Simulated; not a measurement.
# S2NaTi, a composed functional: a self-consistent calculation at fixed positions

Program: an electronic-structure code (development build), plane waves with its own PAW datasets. The cell is a crystal's, with a point defect. It was generated, and needn't be a real material.

## Input

Lengths are in Å, energies in eV and positions fractional. Keys for the starting density, mixing and convergence are left out.

```yaml
crystal:
  lattice:
    - [1.853283, 3.100808, 0.028508]
    - [-1.639232, 2.977225, 0.061518]
    - [-1.77586, 1.053996, 6.991701]
  atoms:
    - { symbol: S, position: [0.948967, 0.023946, 0.991119] }
    - { symbol: Na, position: [0.537593, 0.914082, 0.499978] }
    - { symbol: Ti, position: [0.299002, 0.435893, 0.842529] }
    - { symbol: S, position: [0.740098, 0.499018, 0.179143] }
kpoints:
  mp_grid: { grid: [4, 4, 2], shift: [0, 0, 0] }
magnetization:
  spin_polarized: false
scf:
  occupations: { method: fermi_dirac }
hamiltonian:
  pseudopotentials: { kind: paw }
  xc:
    exchange: hjs_pbesol
    correlation: pbesol
    exx: { coeff: 0.336, omega: 0.234 }
basis:
  ecutwfc: 420
```

## Result

The hybrid ran on the mesh above. Its free energy and density were then corrected to a 6×6×3 mesh, by adding the change that a PBEsol run showed between the two meshes.

- Free energy: -5746.5202 eV per cell, -1436.6301 eV per atom (its zero depends on the PAW datasets)
- Valence electrons: 33
- k-points at the start of the run: 20
- Spin: not polarised

Electrons near each atom are the smooth valence density's integral over a sphere (radii in Å: S 1.32, Na 1.40, Ti 1.40). The spheres may overlap, only waves up to 11 Å⁻¹ are summed, and the values aren't ionic charges.

| Atom | Electrons |
|---|---|
| S 1 | 5.90 |
| Na 2 | 8.34 |
| Ti 3 | 11.14 |
| S 4 | 5.37 |

Long-wave Fourier components of the smooth valence density, as its integral over the cell times exp(-iG·r), in electrons:

| h k l | d, Å | Re | Im |
|---|---|---|---|
| 0 0 1 | 6.957 | 4.89 | 4.58 |
| 0 0 2 | 3.478 | 4.90 | 5.43 |
| 1 0 0 | 3.084 | -6.35 | -1.73 |
| 1 0 -1 | 2.990 | -0.26 | -1.89 |
| 1 1 0 | 2.988 | -4.31 | 2.94 |
| 1 1 1 | 2.936 | 0.34 | 4.70 |
| 0 1 1 | 2.918 | -5.56 | -8.17 |
| 0 1 0 | 2.801 | -0.67 | 0.12 |
| 1 0 1 | 2.674 | 13.8 | -4.74 |
| 0 1 2 | 2.593 | 13.1 | 0.30 |
| 1 1 -1 | 2.587 | 14.6 | 5.38 |
| 1 0 -2 | 2.502 | -10.1 | 4.54 |
| 1 1 2 | 2.490 | -11.0 | -3.15 |
| 0 1 -1 | 2.365 | -9.21 | -1.60 |

This state isn't known to be the ground state.
